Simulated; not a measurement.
# CsCdF3, r2SCAN: a self-consistent calculation at fixed positions

Program: an electronic-structure code (development build), plane waves with its own PAW datasets. The cell is a known structure type with other elements put in, at an estimated volume. It was generated, and needn't be a real material.

## Input

Lengths are in Å, energies in eV and positions fractional. Keys for the starting density, mixing and convergence are left out.

```yaml
crystal:
  lattice:
    - [4.59713, 0.0, 0.0]
    - [0.0, 4.59713, 0.0]
    - [0.0, 0.0, 4.59713]
  atoms:
    - { symbol: Cs, position: [0.0, 0.0, 0.0] }
    - { symbol: Cd, position: [0.5, 0.5, 0.5] }
    - { symbol: F, position: [0.0, 0.5, 0.5] }
    - { symbol: F, position: [0.5, 0.0, 0.5] }
    - { symbol: F, position: [0.5, 0.5, 0.0] }
kpoints:
  mp_grid: { grid: [4, 4, 4], shift: [0.5, 0.5, 0.5] }
magnetization:
  spin_polarized: false
scf:
  occupations: { method: fermi_dirac }
  lower_state_search: "off"
hamiltonian:
  pseudopotentials: { kind: paw }
  xc: r2scan
basis:
  ecutwfc: 500
```

## Result

- Free energy: -16388.2126 eV per cell, -3277.6425 eV per atom (its zero depends on the PAW datasets)
- Energy extrapolated to zero smearing: -16388.2126 eV per cell
- Valence electrons: 50
- k-points at the start of the run: 4
- Spin: not polarised

Electrons near each atom are the smooth valence density's integral over a sphere (radii in Å: Cs 1.40, Cd 1.40, F 0.96). The spheres may overlap, only waves up to 11 Å⁻¹ are summed, and the values aren't ionic charges.

| Atom | Electrons |
|---|---|
| Cs 1 | 6.68 |
| Cd 2 | 18.48 |
| F 3 | 6.70 |
| F 4 | 6.70 |
| F 5 | 6.70 |

Long-wave Fourier components of the smooth valence density, as its integral over the cell times exp(-iG·r), in electrons:

| h k l | d, Å | Re | Im |
|---|---|---|---|
| 0 0 1 | 4.597 | -17.4 | 0.00 |
| 0 1 0 | 4.597 | -17.4 | 0.00 |
| 1 0 0 | 4.597 | -17.4 | 0.00 |
| 0 1 1 | 3.251 | 11.8 | 0.00 |
| 0 1 -1 | 3.251 | 11.8 | 0.00 |
| 1 0 1 | 3.251 | 11.8 | 0.00 |
| 1 0 -1 | 3.251 | 11.8 | 0.00 |
| 1 1 0 | 3.251 | 11.8 | 0.00 |
| 1 -1 0 | 3.251 | 11.8 | 0.00 |
| 1 1 1 | 2.654 | 5.31 | 0.00 |
| 1 1 -1 | 2.654 | 5.31 | 0.00 |
| 1 -1 1 | 2.654 | 5.31 | 0.00 |
| 1 -1 -1 | 2.654 | 5.31 | 0.00 |
| 0 0 2 | 2.299 | 26.1 | 0.00 |

This state isn't known to be the ground state.
